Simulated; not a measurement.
# VF6Cs2Tl, LDA: a self-consistent calculation at fixed positions

Program: an electronic-structure code (development build), plane waves with its own PAW datasets. The cell matches entry 1534151 of the Crystallography Open Database, at 1.020 times its volume per atom.

## Input

Lengths are in Å, energies in eV and positions fractional. Keys for the starting density, mixing and convergence are left out.

```yaml
crystal:
  lattice:
    - [0.0, 4.646889, 4.646889]
    - [4.646889, 0.0, 4.646889]
    - [4.646889, 4.646889, 0.0]
  atoms:
    - { symbol: V, position: [0.0, 0.0, 0.0] }
    - { symbol: F, position: [0.79, 0.21, 0.21] }
    - { symbol: F, position: [0.21, 0.79, 0.21] }
    - { symbol: F, position: [0.21, 0.79, 0.79] }
    - { symbol: F, position: [0.79, 0.21, 0.79] }
    - { symbol: F, position: [0.21, 0.21, 0.79] }
    - { symbol: F, position: [0.79, 0.79, 0.21] }
    - { symbol: Cs, position: [0.25, 0.25, 0.25] }
    - { symbol: Cs, position: [0.75, 0.75, 0.75] }
    - { symbol: Tl, position: [0.5, 0.5, 0.5] }
kpoints:
  mp_grid: { grid: [4, 4, 4], shift: [0.0, 0.0, 0.0] }
magnetization:
  spin_polarized: false
scf:
  occupations: { method: fermi_dirac, width: 0.02 }
  lower_state_search: "off"
hamiltonian:
  pseudopotentials: { kind: paw }
  xc: lda
basis:
  ecutwfc: 420
```

## Result

- Free energy: -29788.0956 eV per cell, -2978.8096 eV per atom (its zero depends on the PAW datasets)
- Energy extrapolated to zero smearing: -29788.0644 eV per cell
- Valence electrons: 86
- k-points at the start of the run: 8
- Spin: not polarised

Electrons near each atom are the smooth valence density's integral over a sphere (radii in Å: V 1.40, F 0.96, Cs 1.40, Tl 1.40). The spheres may overlap, only waves up to 11 Å⁻¹ are summed, and the values aren't ionic charges.

| Atom | Electrons |
|---|---|
| V 1 | 12.94 |
| F 2 | 6.67 |
| F 3 | 6.67 |
| F 4 | 6.67 |
| F 5 | 6.67 |
| F 6 | 6.67 |
| F 7 | 6.67 |
| Cs 8 | 6.66 |
| Cs 9 | 6.66 |
| Tl 10 | 11.14 |

Long-wave Fourier components of the smooth valence density, as its integral over the cell times exp(-iG·r), in electrons:

| h k l | d, Å | Re | Im |
|---|---|---|---|
| 0 1 0 | 5.366 | 10.4 | 0.00 |
| 1 0 0 | 5.366 | 10.4 | 0.00 |
| 0 0 1 | 5.366 | 10.4 | 0.00 |
| 1 1 1 | 5.366 | 10.4 | 0.00 |
| 0 1 1 | 4.647 | 23.5 | 0.00 |
| 1 0 1 | 4.647 | 23.5 | 0.00 |
| 1 1 0 | 4.647 | 23.5 | 0.00 |
| 1 -1 0 | 3.286 | 14.7 | 0.00 |
| 1 2 1 | 3.286 | 14.7 | 0.00 |
| 2 1 1 | 3.286 | 14.7 | 0.00 |
| 0 1 -1 | 3.286 | 14.7 | 0.00 |
| 1 0 -1 | 3.286 | 14.7 | 0.00 |
| 1 1 2 | 3.286 | 14.7 | 0.00 |
| 0 2 1 | 2.802 | -0.61 | 0.00 |

This state isn't known to be the ground state.
